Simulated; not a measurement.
# As3Au3Ca3, PBE: a self-consistent calculation at fixed positions

Program: an electronic-structure code (development build), plane waves with its own PAW datasets. The cell is a known structure type with other elements put in, at an estimated volume. It was generated, and needn't be a real material.

## Input

Lengths are in Å, energies in eV and positions fractional. Keys for the starting density, mixing and convergence are left out.

```yaml
crystal:
  lattice:
    - [7.032159, 0.0, 0.0]
    - [-3.516079, 6.090029, 0.0]
    - [0.0, 0.0, 4.166392]
  atoms:
    - { symbol: As, position: [0.3333, 0.6667, 0.0] }
    - { symbol: As, position: [0.6667, 0.3333, 0.0] }
    - { symbol: Au, position: [0.2505, 0.0, 0.0] }
    - { symbol: Au, position: [0.7495, 0.7495, 0.0] }
    - { symbol: Au, position: [0.0, 0.2505, 0.0] }
    - { symbol: Ca, position: [0.5871, 0.0, 0.5] }
    - { symbol: Ca, position: [0.4129, 0.4129, 0.5] }
    - { symbol: Ca, position: [0.0, 0.5871, 0.5] }
    - { symbol: As, position: [0.0, 0.0, 0.5] }
kpoints:
  mp_grid: { grid: [3, 3, 4], shift: [0.0, 0.0, 0.0] }
magnetization:
  spin_polarized: false
scf:
  occupations: { method: fermi_dirac, width: 0.0992 }
  lower_state_search: "off"
hamiltonian:
  pseudopotentials: { kind: paw }
  xc: pbe
basis:
  ecutwfc: 420
```

## Result

- Free energy: -59474.0550 eV per cell, -6608.2283 eV per atom (its zero depends on the PAW datasets)
- Energy extrapolated to zero smearing: -59474.0380 eV per cell
- Valence electrons: 132
- k-points at the start of the run: 12
- Spin: not polarised

Electrons near each atom are the smooth valence density's integral over a sphere (radii in Å: As 1.40, Au 1.40, Ca 1.40). The spheres may overlap, only waves up to 11 Å⁻¹ are summed, and the values aren't ionic charges.

| Atom | Electrons |
|---|---|
| As 1 | 14.22 |
| As 2 | 14.22 |
| Au 3 | 17.93 |
| Au 4 | 17.93 |
| Au 5 | 17.93 |
| Ca 6 | 8.56 |
| Ca 7 | 8.56 |
| Ca 8 | 8.56 |
| As 9 | 14.20 |

Long-wave Fourier components of the smooth valence density, as the integral over the cell of the density times exp(-iG·r), in electrons:

| h k l | d, Å | Re | Im |
|---|---|---|---|
| 0 1 0 | 6.090 | 10.7 | 0.00 |
| 1 0 0 | 6.090 | 10.7 | 0.00 |
| 1 -1 0 | 6.090 | 10.7 | 0.00 |
| 0 0 1 | 4.166 | 34.6 | 0.00 |
| 1 1 0 | 3.516 | 12.0 | -14.3 |
| 2 -1 0 | 3.516 | 12.0 | 14.3 |
| 1 -2 0 | 3.516 | 12.0 | -14.3 |
| 0 1 1 | 3.439 | -4.53 | 0.00 |
| 0 1 -1 | 3.439 | -4.53 | 0.00 |
| 1 0 1 | 3.439 | -4.53 | 0.00 |
| 1 0 -1 | 3.439 | -4.53 | 0.00 |
| 1 -1 1 | 3.439 | -4.54 | 0.00 |
| 1 -1 -1 | 3.439 | -4.54 | 0.00 |
| 0 2 0 | 3.045 | -1.11 | 0.00 |

This state isn't known to be the ground state.
